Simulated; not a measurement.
# Mg21Sb14, a composed functional: a self-consistent calculation at fixed positions

Program: an electronic-structure code (development build), plane waves with its own PAW datasets. The cell is a slab in vacuum. It was generated, and needn't be a real material.

## Input

Lengths are in Å, energies in eV and positions fractional. Keys for the starting density, mixing and convergence are left out.

```yaml
crystal:
  lattice:
    - [4.608784, 0.0, 0.0]
    - [0.157333, -7.174263, 0.0]
    - [0.0, 0.0, 43.51700995]
  atoms:
    - { symbol: Mg, position: [0.101774, 0.013985, 0.19532592] }
    - { symbol: Mg, position: [0.564542, 0.007581, 0.28766549] }
    - { symbol: Mg, position: [0.109448, 0.979785, 0.38125866] }
    - { symbol: Mg, position: [0.565741, 0.016416, 0.46759575] }
    - { symbol: Mg, position: [0.00036, 0.003935, 0.55510268] }
    - { symbol: Mg, position: [0.534981, 0.999045, 0.6552454] }
    - { symbol: Mg, position: [0.972471, 0.985651, 0.7417099] }
    - { symbol: Sb, position: [0.596618, 0.22993, 0.23062628] }
    - { symbol: Sb, position: [0.062155, 0.221884, 0.31810203] }
    - { symbol: Sb, position: [0.485908, 0.241074, 0.40869351] }
    - { symbol: Sb, position: [0.020294, 0.237034, 0.49753601] }
    - { symbol: Sb, position: [0.529952, 0.208823, 0.59345997] }
    - { symbol: Sb, position: [0.004425, 0.228412, 0.6831391] }
    - { symbol: Sb, position: [0.427511, 0.209776, 0.77247698] }
    - { symbol: Sb, position: [0.116021, 0.739366, 0.26176045] }
    - { symbol: Sb, position: [0.525048, 0.803574, 0.34677266] }
    - { symbol: Sb, position: [0.026272, 0.743563, 0.44314745] }
    - { symbol: Sb, position: [0.533936, 0.760764, 0.52742727] }
    - { symbol: Sb, position: [0.021848, 0.779033, 0.62760296] }
    - { symbol: Sb, position: [0.472753, 0.740567, 0.71170281] }
    - { symbol: Sb, position: [0.97839, 0.7603, 0.80418137] }
    - { symbol: Mg, position: [0.57647, 0.609129, 0.2240304] }
    - { symbol: Mg, position: [0.068943, 0.645333, 0.31984566] }
    - { symbol: Mg, position: [0.555277, 0.607346, 0.41451959] }
    - { symbol: Mg, position: [0.963314, 0.633805, 0.49939548] }
    - { symbol: Mg, position: [0.512076, 0.63256, 0.5866075] }
    - { symbol: Mg, position: [0.051207, 0.59042, 0.67789305] }
    - { symbol: Mg, position: [0.460923, 0.613634, 0.77031637] }
    - { symbol: Mg, position: [0.132237, 0.361926, 0.25905011] }
    - { symbol: Mg, position: [0.546266, 0.382059, 0.35023765] }
    - { symbol: Mg, position: [0.051842, 0.369301, 0.43750046] }
    - { symbol: Mg, position: [0.495154, 0.33388, 0.53601269] }
    - { symbol: Mg, position: [0.005805, 0.396208, 0.62192657] }
    - { symbol: Mg, position: [0.482672, 0.363938, 0.70841601] }
    - { symbol: Mg, position: [0.946134, 0.368673, 0.80467408] }
kpoints:
  mp_grid: { grid: [4, 3, 1], shift: [0.0, 0.0, 0.0] }
magnetization:
  spin_polarized: false
scf:
  occupations: { method: fermi_dirac, width: 0.0119 }
  lower_state_search: "off"
hamiltonian:
  pseudopotentials: { kind: paw }
  xc:
    exchange: { pbe: { weight: 1.0, kappa: 0.532, mu: 0.2506 } }
    correlation: { pbe: { weight: 1.0, beta: 0.0801 } }
efield:
  axis: 3
  dipole_correction: true
  amplitude: 0.034
basis:
  ecutwfc: 420
```

## Result

- Free energy: -131346.5202 eV per cell, -3752.7577 eV per atom (its zero depends on the PAW datasets)
- Energy extrapolated to zero smearing: -131346.5161 eV per cell
- Valence electrons: 420
- k-points at the start of the run: 7
- Spin: not polarised

Electrons near each atom are the smooth valence density's integral over a sphere (radii in Å: Mg 1.40, Sb 1.40). The spheres may overlap, only waves up to 11 Å⁻¹ are summed, and the values aren't ionic charges.

| Atom | Electrons |
|---|---|
| Mg 1 | 8.66 |
| Mg 2 | 8.76 |
| Mg 3 | 8.78 |
| Mg 4 | 8.71 |
| Mg 5 | 8.69 |
| Mg 6 | 8.74 |
| Mg 7 | 8.70 |
| Sb 8 | 13.24 |
| Sb 9 | 13.22 |
| Sb 10 | 13.37 |
| Sb 11 | 13.27 |
| Sb 12 | 13.22 |
| Sb 13 | 13.33 |
| Sb 14 | 13.15 |
| Sb 15 | 13.26 |
| Sb 16 | 13.25 |
| Sb 17 | 13.35 |
| Sb 18 | 13.31 |
| Sb 19 | 13.26 |
| Sb 20 | 13.29 |
| Sb 21 | 13.05 |
| Mg 22 | 8.81 |
| Mg 23 | 9.02 |
| Mg 24 | 9.00 |
| Mg 25 | 9.13 |
| Mg 26 | 8.86 |
| Mg 27 | 9.19 |
| Mg 28 | 8.95 |
| Mg 29 | 9.06 |
| Mg 30 | 8.89 |
| Mg 31 | 9.13 |
| Mg 32 | 8.92 |
| Mg 33 | 8.94 |
| Mg 34 | 9.04 |
| Mg 35 | 8.80 |

Long-wave Fourier components of the smooth valence density, as its integral over the cell times exp(-iG·r), in electrons:

| h k l | d, Å | Re | Im |
|---|---|---|---|
| 0 0 1 | 43.517 | -192 | 9.54 |
| 0 0 2 | 21.759 | -78.9 | 8.77 |
| 0 0 3 | 14.506 | 21.6 | -5.66 |
| 0 0 4 | 10.879 | 53.0 | -6.25 |
| 0 0 5 | 8.703 | 14.3 | -12.5 |
| 0 0 6 | 7.253 | -11.7 | 10.9 |
| 0 1 0 | 7.174 | -5.04 | -3.59 |
| 0 1 1 | 7.079 | -3.67 | -7.31 |
| 0 1 -1 | 7.079 | 7.76 | 10.3 |
| 0 1 2 | 6.813 | -2.59 | -3.27 |
| 0 1 -2 | 6.813 | 6.20 | 7.76 |
| 0 1 3 | 6.431 | 3.76 | 4.33 |
| 0 1 -3 | 6.431 | -1.99 | -4.95 |
| 0 0 7 | 6.217 | -28.5 | 16.1 |

This state isn't known to be the ground state.
